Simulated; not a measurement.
# O6Fe2Au2, r2SCAN: a self-consistent calculation at fixed positions

Program: an electronic-structure code (development build), plane waves with its own PAW datasets. The cell is a known structure type with other elements put in, at an estimated volume. It was generated, and needn't be a real material.

## Input

Lengths are in Å, energies in eV and positions fractional. Keys for the starting density, mixing and convergence are left out.

```yaml
crystal:
  lattice:
    - [2.53206514, 4.38566498, 0.0]
    - [-2.53206514, 4.38566498, 0.0]
    - [-2.53206514, 1.46188533, 4.26993985]
  atoms:
    - { symbol: O, position: [0.665, 0.085, 0.75] }
    - { symbol: O, position: [0.25, 0.915, 0.75] }
    - { symbol: O, position: [0.835, 0.5, 0.75] }
    - { symbol: O, position: [0.75, 0.085, 0.25] }
    - { symbol: O, position: [0.335, 0.915, 0.25] }
    - { symbol: O, position: [0.165, 0.5, 0.25] }
    - { symbol: Fe, position: [0.0, 0.0, 0.0] }
    - { symbol: Fe, position: [0.5, 0.0, 0.5] }
    - { symbol: Au, position: [0.25, 0.5, 0.75] }
    - { symbol: Au, position: [0.75, 0.5, 0.25] }
kpoints:
  mp_grid: { grid: [4, 5, 4], shift: [0.0, 0.0, 0.5] }
magnetization:
  spin_polarized: false
scf:
  occupations: { method: fermi_dirac }
  lower_state_search: "off"
hamiltonian:
  pseudopotentials: { kind: paw }
  xc: r2scan
basis:
  ecutwfc: 500
```

## Result

- Free energy: -38697.5484 eV per cell, -3869.7548 eV per atom (its zero depends on the PAW datasets)
- Energy extrapolated to zero smearing: -38697.3438 eV per cell
- Valence electrons: 106
- k-points at the start of the run: 40
- Spin: not polarised

Electrons near each atom are the smooth valence density's integral over a sphere (radii in Å: O 0.95, Fe 1.40, Au 1.40). The spheres may overlap, only waves up to 11 Å⁻¹ are summed, and the values aren't ionic charges.

| Atom | Electrons |
|---|---|
| O 1 | 5.72 |
| O 2 | 5.72 |
| O 3 | 5.73 |
| O 4 | 5.72 |
| O 5 | 5.72 |
| O 6 | 5.73 |
| Fe 7 | 17.44 |
| Fe 8 | 17.44 |
| Au 9 | 17.88 |
| Au 10 | 17.88 |

Long-wave Fourier components of the smooth valence density, as its integral over the cell times exp(-iG·r), in electrons:

| h k l | d, Å | Re | Im |
|---|---|---|---|
| 0 1 0 | 3.619 | 4.91 | 0.00 |
| 1 0 -1 | 3.619 | 4.92 | 0.00 |
| 1 1 1 | 3.619 | 4.92 | 0.00 |
| 0 1 2 | 2.586 | 35.0 | 0.00 |
| 1 0 1 | 2.586 | 35.0 | 0.00 |
| 1 1 -1 | 2.586 | 35.0 | 0.00 |
| 1 2 1 | 2.532 | 30.5 | 0.00 |
| 1 -1 -1 | 2.532 | 30.5 | 0.00 |
| 2 1 0 | 2.532 | 30.5 | 0.00 |
| 1 2 0 | 2.178 | 12.7 | 0.00 |
| 1 2 2 | 2.178 | -12.7 | 0.00 |
| 1 -1 0 | 2.178 | -12.7 | 0.00 |
| 1 -1 -2 | 2.178 | 12.7 | 0.00 |
| 2 1 -1 | 2.178 | -12.7 | 0.00 |

This state isn't known to be the ground state.
